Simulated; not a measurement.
# Pt3Zn, LDA with spin-orbit coupling: a self-consistent calculation at fixed positions

Program: an electronic-structure code (development build), plane waves with its own PAW datasets. The cell is a known structure type with other elements put in, at an estimated volume, with no exact symmetry. It was generated, and needn't be a real material.

## Input

Lengths are in Å, energies in eV and positions fractional. Keys for the starting density, mixing and convergence are left out.

```yaml
crystal:
  lattice:
    - [3.98471342, 0.02061395, 0.00787909]
    - [0.02061395, 4.00172397, -0.03101959]
    - [0.00787909, -0.03101959, 3.99762577]
  atoms:
    - { symbol: Pt, position: [0.992752, 0.467279, 0.513888] }
    - { symbol: Pt, position: [0.521283, 0.997676, 0.505365] }
    - { symbol: Pt, position: [0.497661, 0.48867, 0.975921] }
    - { symbol: Zn, position: [0.015164, 0.014853, 0.019147] }
kpoints:
  mp_grid: { grid: [5, 5, 5], shift: [0.5, 0.0, 0.5] }
magnetization:
  noncollinear: true
  spin_orbit: true
scf:
  occupations: { method: fermi_dirac, width: 0.022 }
hamiltonian:
  pseudopotentials: { kind: paw_fr }
  xc: lda
basis:
  ecutwfc: 420
```

## Result

- Free energy: -40081.6388 eV per cell, -10020.4097 eV per atom (its zero depends on the PAW datasets)
- Energy extrapolated to zero smearing: -40081.6341 eV per cell
- Valence electrons: 66
- k-points at the start of the run: 63
- Spin: spinor wavefunctions, with every site's spin moment under 0.01 μB

Electrons near each atom are the smooth valence density's integral over a sphere (radii in Å: Pt 1.40, Zn 1.40). The spheres may overlap, only waves up to 11 Å⁻¹ are summed, and the values aren't ionic charges.

| Atom | Electrons |
|---|---|
| Pt 1 | 16.96 |
| Pt 2 | 16.93 |
| Pt 3 | 16.93 |
| Zn 4 | 11.29 |

Long-wave Fourier components of the smooth valence density, as its integral over the cell times exp(-iG·r), in electrons:

| h k l | d, Å | Re | Im |
|---|---|---|---|
| 0 1 0 | 4.001 | -3.47 | -4.39 |
| 0 0 1 | 3.997 | -3.90 | 2.47 |
| 1 0 0 | 3.985 | -3.66 | 1.27 |
| 0 1 -1 | 2.850 | -2.51 | 3.52 |
| 1 1 0 | 2.838 | -1.88 | -1.99 |
| 1 0 1 | 2.828 | -2.26 | -4.72 |
| 1 0 -1 | 2.816 | -1.92 | -0.77 |
| 1 -1 0 | 2.809 | -1.81 | 2.54 |
| 0 1 1 | 2.806 | -2.03 | -2.57 |
| 1 1 -1 | 2.323 | 30.7 | 0.97 |
| 1 -1 1 | 2.313 | 30.6 | -3.51 |
| 1 1 1 | 2.305 | 30.1 | -0.21 |
| 1 -1 -1 | 2.283 | 30.2 | -2.24 |
| 0 2 0 | 2.001 | 24.7 | 2.43 |

This state isn't known to be the ground state.
